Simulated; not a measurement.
# Cs4F10Sb2, PBE: a self-consistent calculation at fixed positions

Program: an electronic-structure code (development build), plane waves with its own PAW datasets. The cell is a known structure type with other elements put in, then strained and with its atoms displaced. It was generated, and needn't be a real material.

## Input

Lengths are in Å, energies in eV and positions fractional. Keys for the starting density, mixing and convergence are left out.

```yaml
crystal:
  lattice:
    - [6.424265, -0.159054, -0.100147]
    - [3.386028, -7.329435, -0.179812]
    - [0.10408, -0.123326, -6.756494]
  atoms:
    - { symbol: Cs, position: [0.752827, 0.49008, 0.747115] }
    - { symbol: Cs, position: [0.246891, 0.505336, 0.253405] }
    - { symbol: F, position: [0.361944, 0.759423, 0.965377] }
    - { symbol: F, position: [0.642422, 0.242655, 0.467021] }
    - { symbol: F, position: [0.120083, 0.240573, 0.034837] }
    - { symbol: F, position: [0.88084, 0.770562, 0.54384] }
    - { symbol: F, position: [0.639556, 0.243073, 0.027591] }
    - { symbol: F, position: [0.355815, 0.754163, 0.538941] }
    - { symbol: F, position: [0.880002, 0.762817, 0.971566] }
    - { symbol: F, position: [0.112781, 0.244125, 0.46585] }
    - { symbol: F, position: [0.225854, 0.538074, 0.751706] }
    - { symbol: F, position: [0.77255, 0.454545, 0.252301] }
    - { symbol: Cs, position: [0.570912, 0.863314, 0.249774] }
    - { symbol: Cs, position: [0.428586, 0.142602, 0.749367] }
    - { symbol: Sb, position: [0.091483, 0.817633, 0.751116] }
    - { symbol: Sb, position: [0.909727, 0.179639, 0.25533] }
kpoints:
  mp_grid: { grid: [3, 3, 3], shift: [0.5, 0.5, 0.5] }
magnetization:
  spin_polarized: false
scf:
  occupations: { method: methfessel_paxton, width: 0.0671 }
  lower_state_search: "off"
hamiltonian:
  pseudopotentials: { kind: paw }
  xc: pbe
basis:
  ecutwfc: 420
```

## Result

- Free energy: -43748.5597 eV per cell, -2734.2850 eV per atom (its zero depends on the PAW datasets)
- Energy extrapolated to zero smearing: -43748.5597 eV per cell
- Valence electrons: 136
- k-points at the start of the run: 14
- Spin: not polarised

Electrons near each atom are the smooth valence density's integral over a sphere (radii in Å: Cs 1.40, F 0.96, Sb 1.40). The spheres may overlap, only waves up to 11 Å⁻¹ are summed, and the values aren't ionic charges.

| Atom | Electrons |
|---|---|
| Cs 1 | 6.73 |
| Cs 2 | 6.73 |
| F 3 | 6.69 |
| F 4 | 6.72 |
| F 5 | 6.70 |
| F 6 | 6.70 |
| F 7 | 6.68 |
| F 8 | 6.72 |
| F 9 | 6.71 |
| F 10 | 6.70 |
| F 11 | 6.71 |
| F 12 | 6.72 |
| Cs 13 | 6.75 |
| Cs 14 | 6.76 |
| Sb 15 | 13.09 |
| Sb 16 | 13.06 |

Long-wave Fourier components of the smooth valence density, as its integral over the cell times exp(-iG·r), in electrons:

| h k l | d, Å | Re | Im |
|---|---|---|---|
| 0 1 0 | 7.240 | -3.97 | -0.66 |
| 0 0 1 | 6.751 | -0.40 | 0.71 |
| 1 1 0 | 5.973 | 14.5 | 0.69 |
| 1 0 0 | 5.765 | 14.2 | 0.09 |
| 0 1 1 | 5.026 | -26.1 | 0.46 |
| 0 1 -1 | 4.854 | 26.2 | 0.85 |
| 1 1 1 | 4.570 | -20.3 | 0.36 |
| 1 0 1 | 4.412 | 18.1 | -0.61 |
| 1 1 -1 | 4.383 | 18.2 | -0.11 |
| 1 0 -1 | 4.357 | -19.4 | -0.13 |
| 1 2 0 | 3.949 | -13.6 | 0.82 |
| 1 -1 0 | 3.771 | -11.9 | 0.77 |
| 0 2 0 | 3.620 | -42.9 | 1.84 |
| 1 2 1 | 3.481 | -23.5 | -0.28 |

This state isn't known to be the ground state.
